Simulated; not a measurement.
# Te2I2Bi2, a composed functional: a self-consistent calculation at fixed positions

Program: an electronic-structure code (development build), plane waves with its own PAW datasets. The cell is strained, with displaced atoms. It was generated, and needn't be a real material.

## Input

Lengths are in Å, energies in eV and positions fractional. Keys for the starting density, mixing and convergence are left out.

```yaml
crystal:
  lattice:
    - [6.621639, 3.828177, 0.006463]
    - [-2.210812, 3.834411, -0.014978]
    - [0.01686, -0.017465, 6.982964]
  atoms:
    - { symbol: Te, position: [0.352051, 0.036492, 0.42423] }
    - { symbol: Te, position: [0.822828, 0.420005, 0.40546] }
    - { symbol: I, position: [0.167904, 0.477299, 0.762479] }
    - { symbol: I, position: [0.627902, 0.041388, 0.691758] }
    - { symbol: Bi, position: [0.999989, 0.072022, 0.041823] }
    - { symbol: Bi, position: [0.485874, 0.483272, 0.999865] }
kpoints:
  mp_grid: { grid: [3, 4, 3], shift: [0.0, 0.0, 0.5] }
magnetization:
  spin_polarized: false
scf:
  occupations: { method: fermi_dirac, width: 0.0922 }
  lower_state_search: "off"
hamiltonian:
  pseudopotentials: { kind: paw }
  xc:
    exchange: { pbe: { weight: 1.0, kappa: 1.293, mu: 0.2768 } }
    correlation: pbesol
total_charge: 2
basis:
  ecutwfc: 420
```

## Result

- Free energy: -54339.0155 eV per cell, -9056.5026 eV per atom (its zero depends on the PAW datasets)
- Energy extrapolated to zero smearing: -54338.9389 eV per cell
- Valence electrons: 94
- k-points at the start of the run: 19
- Spin: not polarised

Electrons near each atom are the smooth valence density's integral over a sphere (radii in Å: Te 1.40, I 1.40, Bi 1.40). The spheres may overlap, only waves up to 11 Å⁻¹ are summed, and the values aren't ionic charges.

| Atom | Electrons |
|---|---|
| Te 1 | 13.79 |
| Te 2 | 13.80 |
| I 3 | 14.96 |
| I 4 | 14.93 |
| Bi 5 | 12.50 |
| Bi 6 | 12.48 |

Long-wave Fourier components of the smooth valence density, as its integral over the cell times exp(-iG·r), in electrons:

| h k l | d, Å | Re | Im |
|---|---|---|---|
| 1 0 0 | 7.649 | -5.25 | -2.12 |
| 0 0 1 | 6.983 | -3.31 | 11.3 |
| 1 0 1 | 5.161 | 10.3 | -10.7 |
| 1 0 -1 | 5.153 | 1.23 | -1.15 |
| 0 1 0 | 4.426 | -0.20 | -19.6 |
| 1 1 0 | 3.833 | -2.94 | -0.74 |
| 1 -1 0 | 3.829 | -9.79 | 4.88 |
| 2 0 0 | 3.824 | 2.65 | -1.00 |
| 0 1 -1 | 3.750 | -6.93 | 5.25 |
| 0 1 1 | 3.727 | -8.38 | -0.24 |
| 0 0 2 | 3.491 | 7.15 | 8.20 |
| 1 1 -1 | 3.367 | 51.5 | 20.1 |
| 1 -1 1 | 3.367 | 7.82 | 7.29 |
| 2 0 1 | 3.357 | 53.1 | -14.2 |

This state isn't known to be the ground state.
